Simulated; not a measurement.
# O6Cd2Be2, a composed functional: a self-consistent calculation at fixed positions

Program: an electronic-structure code (development build), plane waves with its own PAW datasets. The cell is a known structure type with other elements put in, at an estimated volume. It was generated, and needn't be a real material.

## Input

Lengths are in Å, energies in eV and positions fractional. Keys for the starting density, mixing and convergence are left out.

```yaml
crystal:
  lattice:
    - [2.417841, 4.187823, 0.0]
    - [-2.417841, 4.187823, 0.0]
    - [0.0, -2.791879, 4.72048]
  atoms:
    - { symbol: O, position: [0.5621, 0.9638, 0.7149] }
    - { symbol: O, position: [0.189, 0.5621, 0.7149] }
    - { symbol: O, position: [0.9638, 0.189, 0.7149] }
    - { symbol: O, position: [0.4379, 0.0362, 0.2851] }
    - { symbol: O, position: [0.811, 0.4379, 0.2851] }
    - { symbol: O, position: [0.0362, 0.811, 0.2851] }
    - { symbol: Cd, position: [0.36694, 0.36694, 0.10082] }
    - { symbol: Cd, position: [0.63306, 0.63306, 0.89918] }
    - { symbol: Be, position: [0.15927, 0.15927, 0.47781] }
    - { symbol: Be, position: [0.84073, 0.84073, 0.52219] }
kpoints:
  mp_grid: { grid: [3, 3, 2], shift: [0, 0, 0] }
magnetization:
  spin_polarized: false
scf:
  occupations: { method: fermi_dirac }
hamiltonian:
  pseudopotentials: { kind: paw }
  xc:
    exchange: pbe
    correlation: pbe
    exx: { coeff: 0.41, omega: 0.269 }
basis:
  ecutwfc: 420
```

## Result

The hybrid ran on the mesh above. Its free energy and density were then corrected to a 5×5×4 mesh, by adding the change that a PBE run showed between the two meshes.

- Free energy: -20097.7126 eV per cell, -2009.7713 eV per atom (its zero depends on the PAW datasets)
- Valence electrons: 80
- k-points at the start of the run: 10
- Spin: not polarised

Electrons near each atom are the smooth valence density's integral over a sphere (radii in Å: O 0.95, Cd 1.40, Be 1.31). The spheres may overlap, only waves up to 11 Å⁻¹ are summed, and the values aren't ionic charges.

| Atom | Electrons |
|---|---|
| O 1 | 5.63 |
| O 2 | 5.63 |
| O 3 | 5.63 |
| O 4 | 5.63 |
| O 5 | 5.63 |
| O 6 | 5.63 |
| Cd 7 | 19.03 |
| Cd 8 | 19.03 |
| Be 9 | 3.38 |
| Be 10 | 3.38 |

Long-wave Fourier components of the smooth valence density, as its integral over the cell times exp(-iG·r), in electrons:

| h k l | d, Å | Re | Im |
|---|---|---|---|
| 0 0 1 | 4.721 | 17.5 | 0.00 |
| 1 0 0 | 4.016 | -15.7 | 0.00 |
| 0 1 0 | 4.016 | -15.6 | 0.00 |
| 1 1 -1 | 4.016 | -15.6 | 0.00 |
| 1 0 -1 | 3.605 | -7.56 | 0.00 |
| 0 1 -1 | 3.605 | -7.55 | 0.00 |
| 1 1 0 | 3.605 | -7.57 | 0.00 |
| 0 1 1 | 2.704 | -22.9 | 0.00 |
| 1 0 1 | 2.704 | -22.9 | 0.00 |
| 1 1 -2 | 2.704 | -22.9 | 0.00 |
| 1 -1 0 | 2.418 | 13.2 | 0.00 |
| 2 1 -1 | 2.418 | 13.2 | 0.00 |
| 1 2 -1 | 2.418 | 13.2 | 0.00 |
| 0 0 2 | 2.360 | -13.2 | 0.00 |

This state isn't known to be the ground state.
